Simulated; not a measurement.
# Zn2Ag2, ωPBEh: a self-consistent calculation at fixed positions

Program: an electronic-structure code (development build), plane waves with its own PAW datasets. The cell is strained, with displaced atoms. It was generated, and needn't be a real material.

## Input

Lengths are in Å, energies in eV and positions fractional. Keys for the starting density, mixing and convergence are left out.

```yaml
crystal:
  lattice:
    - [6.089525, -0.013313, -0.059614]
    - [-0.006657, 3.115372, 0.000605]
    - [-0.029807, 0.000605, 3.160831]
  atoms:
    - { symbol: Zn, position: [0.245824, 0.503688, 0.503032] }
    - { symbol: Zn, position: [0.747056, 0.505087, 0.507935] }
    - { symbol: Ag, position: [0.001677, 0.995875, 0.016837] }
    - { symbol: Ag, position: [0.498775, 0.011222, 0.997728] }
kpoints:
  mp_grid: { grid: [2, 4, 4], shift: [0, 0, 0] }
magnetization:
  spin_polarized: false
scf:
  occupations: { method: cold, width: 0.0637 }
hamiltonian:
  pseudopotentials: { kind: paw }
  xc: wpbeh
basis:
  ecutwfc: 420
```

## Result

The hybrid ran on the mesh above. Its free energy and density were then corrected to a 3×6×6 mesh, by adding the change that a PBE run showed between the two meshes.

- Free energy: -21820.9576 eV per cell, -5455.2394 eV per atom (its zero depends on the PAW datasets)
- Valence electrons: 62
- k-points at the start of the run: 20
- Spin: not polarised

Electrons near each atom are the smooth valence density's integral over a sphere (radii in Å: Zn 1.40, Ag 1.40). The spheres may overlap, only waves up to 11 Å⁻¹ are summed, and the values aren't ionic charges.

| Atom | Electrons |
|---|---|
| Zn 1 | 11.40 |
| Zn 2 | 11.38 |
| Ag 3 | 18.22 |
| Ag 4 | 18.21 |

Long-wave Fourier components of the smooth valence density, as its integral over the cell times exp(-iG·r), in electrons:

| h k l | d, Å | Re | Im |
|---|---|---|---|
| 1 0 0 | 6.089 | 0.08 | -0.31 |
| 0 0 1 | 3.160 | 8.78 | -0.60 |
| 0 1 0 | 3.115 | 8.69 | -0.10 |
| 2 0 0 | 3.044 | 8.54 | -0.84 |
| 1 0 -1 | 2.827 | 0.13 | 1.25 |
| 1 0 1 | 2.783 | -0.39 | -1.65 |
| 1 -1 0 | 2.778 | 0.04 | -1.37 |
| 1 1 0 | 2.768 | -0.11 | 0.93 |
| 0 1 1 | 2.219 | 32.8 | -2.15 |
| 0 1 -1 | 2.218 | 32.8 | 0.54 |
| 2 0 -1 | 2.214 | 32.7 | 1.91 |
| 2 -1 0 | 2.182 | 32.3 | 1.35 |
| 2 1 0 | 2.173 | 32.2 | -0.23 |
| 2 0 1 | 2.172 | 32.1 | -0.76 |

This state isn't known to be the ground state.
